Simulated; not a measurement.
# Ba2Hg2Ge2Se8, a composed functional: a self-consistent calculation at fixed positions

Program: an electronic-structure code (development build), plane waves with its own PAW datasets. The cell matches entry 4002952 of the Crystallography Open Database, at 0.971 times its volume per atom.

## Input

Lengths are in Å, energies in eV and positions fractional. Keys for the starting density, mixing and convergence are left out.

```yaml
crystal:
  lattice:
    - [-11.143591, 0.0, 0.0]
    - [0.0, -5.461894, 3.309265]
    - [0.0, 5.461894, 3.309265]
  atoms:
    - { symbol: Ba, position: [0.0, 0.99968, 0.99968] }
    - { symbol: Ba, position: [0.5, 0.99968, 0.99968] }
    - { symbol: Hg, position: [0.75, 0.60214, 0.26426] }
    - { symbol: Hg, position: [0.25, 0.26426, 0.60214] }
    - { symbol: Ge, position: [0.75, 0.26324, 0.69656] }
    - { symbol: Ge, position: [0.25, 0.69656, 0.26324] }
    - { symbol: Se, position: [0.41699, 0.92513, 0.46627] }
    - { symbol: Se, position: [0.58301, 0.46627, 0.92513] }
    - { symbol: Se, position: [0.08301, 0.92513, 0.46627] }
    - { symbol: Se, position: [0.91699, 0.46627, 0.92513] }
    - { symbol: Se, position: [0.75, 0.89248, 0.69392] }
    - { symbol: Se, position: [0.25, 0.69392, 0.89248] }
    - { symbol: Se, position: [0.75, 0.18434, 0.30746] }
    - { symbol: Se, position: [0.25, 0.30746, 0.18434] }
kpoints:
  mp_grid: { grid: [2, 3, 3], shift: [0.5, 0.5, 0.5] }
magnetization:
  spin_polarized: false
scf:
  occupations: { method: fermi_dirac, width: 0.0201 }
  lower_state_search: "off"
hamiltonian:
  pseudopotentials: { kind: paw }
  xc: { exchange: rpbe, correlation: pbe }
basis:
  ecutwfc: 420
```

## Result

- Free energy: -91987.7350 eV per cell, -6570.5525 eV per atom (its zero depends on the PAW datasets)
- Energy extrapolated to zero smearing: -91987.7350 eV per cell
- Valence electrons: 216
- k-points at the start of the run: 4
- Spin: not polarised

Electrons near each atom are the smooth valence density's integral over a sphere (radii in Å: Ba 1.40, Hg 1.40, Ge 1.40, Se 1.40). The spheres may overlap, only waves up to 11 Å⁻¹ are summed, and the values aren't ionic charges.

| Atom | Electrons |
|---|---|
| Ba 1 | 7.36 |
| Ba 2 | 7.36 |
| Hg 3 | 18.62 |
| Hg 4 | 18.62 |
| Ge 5 | 13.23 |
| Ge 6 | 13.23 |
| Se 7 | 15.09 |
| Se 8 | 15.09 |
| Se 9 | 15.09 |
| Se 10 | 15.09 |
| Se 11 | 15.14 |
| Se 12 | 15.14 |
| Se 13 | 15.11 |
| Se 14 | 15.11 |

Long-wave Fourier components of the smooth valence density, as its integral over the cell times exp(-iG·r), in electrons:

| h k l | d, Å | Re | Im |
|---|---|---|---|
| 0 0 1 | 5.661 | -1.95 | -4.65 |
| 0 1 0 | 5.661 | -1.95 | -4.65 |
| 2 0 0 | 5.572 | -73.0 | 0.00 |
| 0 1 -1 | 5.462 | -51.8 | 0.00 |
| 1 0 1 | 5.047 | -9.62 | 8.68 |
| 1 0 -1 | 5.047 | 9.62 | 8.68 |
| 1 1 0 | 5.047 | 9.62 | -8.68 |
| 1 -1 0 | 5.047 | -9.62 | -8.68 |
| 1 1 -1 | 4.904 | 18.2 | 0.00 |
| 1 -1 1 | 4.904 | -18.2 | 0.00 |
| 2 0 1 | 3.971 | 21.0 | 13.4 |
| 2 0 -1 | 3.971 | 21.0 | -13.4 |
| 2 1 0 | 3.971 | 21.0 | 13.4 |
| 2 -1 0 | 3.971 | 21.0 | -13.4 |

This state isn't known to be the ground state.
